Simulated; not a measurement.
# Na4Be4H12, PBE: a self-consistent calculation at fixed positions

Program: an electronic-structure code (development build), plane waves with its own PAW datasets. The cell is a slab in vacuum. It was generated, and needn't be a real material.

## Input

Lengths are in Å, energies in eV and positions fractional. Keys for the starting density, mixing and convergence are left out.

```yaml
crystal:
  lattice:
    - [3.400011, 0.0, 0.0]
    - [0.011341, -3.341795, 0.0]
    - [0.0, 0.0, 22.325977]
  atoms:
    - { symbol: Na, position: [0.483463, 0.489439, 0.109658] }
    - { symbol: Na, position: [0.487014, 0.482412, 0.259375] }
    - { symbol: Na, position: [0.478852, 0.44178, 0.414125] }
    - { symbol: Na, position: [0.491782, 0.450625, 0.562492] }
    - { symbol: Be, position: [0.989912, 0.016245, 0.034922] }
    - { symbol: Be, position: [0.991919, 0.977569, 0.185821] }
    - { symbol: Be, position: [0.002295, 0.96233, 0.332869] }
    - { symbol: Be, position: [0.994547, 0.945424, 0.487552] }
    - { symbol: H, position: [0.004112, 0.999626, 0.111236] }
    - { symbol: H, position: [0.011198, 0.979001, 0.261168] }
    - { symbol: H, position: [0.01352, 0.963745, 0.4102] }
    - { symbol: H, position: [0.994816, 0.926902, 0.558092] }
    - { symbol: H, position: [0.001325, 0.481575, 0.039108] }
    - { symbol: H, position: [0.98195, 0.476306, 0.186568] }
    - { symbol: H, position: [0.004492, 0.468907, 0.337602] }
    - { symbol: H, position: [0.001274, 0.444959, 0.485331] }
    - { symbol: H, position: [0.501853, 0.004394, 0.037737] }
    - { symbol: H, position: [0.492594, 0.969134, 0.185356] }
    - { symbol: H, position: [0.504848, 0.954934, 0.335528] }
    - { symbol: H, position: [0.476963, 0.952516, 0.484613] }
kpoints:
  mp_grid: { grid: [5, 5, 1], shift: [0.0, 0.5, 0.0] }
magnetization:
  spin_polarized: false
scf:
  occupations: { method: fermi_dirac }
  lower_state_search: "off"
hamiltonian:
  pseudopotentials: { kind: paw }
  xc: pbe
basis:
  ecutwfc: 420
```

## Result

- Free energy: -6507.2627 eV per cell, -325.3631 eV per atom (its zero depends on the PAW datasets)
- Energy extrapolated to zero smearing: -6507.2624 eV per cell
- Valence electrons: 56
- k-points at the start of the run: 13
- Spin: not polarised

Electrons near each atom are the smooth valence density's integral over a sphere (radii in Å: Na 1.40, Be 1.31, H 0.66). The spheres may overlap, only waves up to 11 Å⁻¹ are summed, and the values aren't ionic charges.

| Atom | Electrons |
|---|---|
| Na 1 | 8.40 |
| Na 2 | 8.40 |
| Na 3 | 8.40 |
| Na 4 | 8.29 |
| Be 5 | 1.78 |
| Be 6 | 2.03 |
| Be 7 | 2.04 |
| Be 8 | 2.09 |
| H 9 | 0.69 |
| H 10 | 0.71 |
| H 11 | 0.68 |
| H 12 | 0.67 |
| H 13 | 0.69 |
| H 14 | 0.70 |
| H 15 | 0.69 |
| H 16 | 0.70 |
| H 17 | 0.67 |
| H 18 | 0.69 |
| H 19 | 0.69 |
| H 20 | 0.69 |

Long-wave Fourier components of the smooth valence density, as its integral over the cell times exp(-iG·r), in electrons:

| h k l | d, Å | Re | Im |
|---|---|---|---|
| 0 0 1 | 22.326 | -11.2 | -25.9 |
| 0 0 2 | 11.163 | 6.38 | -7.00 |
| 0 0 3 | 7.442 | -6.50 | -1.81 |
| 0 0 4 | 5.582 | -1.35 | -8.07 |
| 0 0 5 | 4.465 | -0.01 | -1.19 |
| 0 0 6 | 3.721 | -18.5 | -0.24 |
| 1 0 0 | 3.400 | -21.8 | -2.68 |
| 1 0 1 | 3.361 | 4.79 | 10.2 |
| 1 0 -1 | 3.361 | 7.61 | -8.56 |
| 0 1 0 | 3.342 | -21.2 | -4.80 |
| 0 1 1 | 3.305 | 4.52 | 12.1 |
| 0 1 -1 | 3.305 | 6.88 | -6.52 |
| 1 0 2 | 3.252 | -1.82 | 3.76 |
| 1 0 -2 | 3.252 | -2.02 | -4.43 |

This state isn't known to be the ground state.
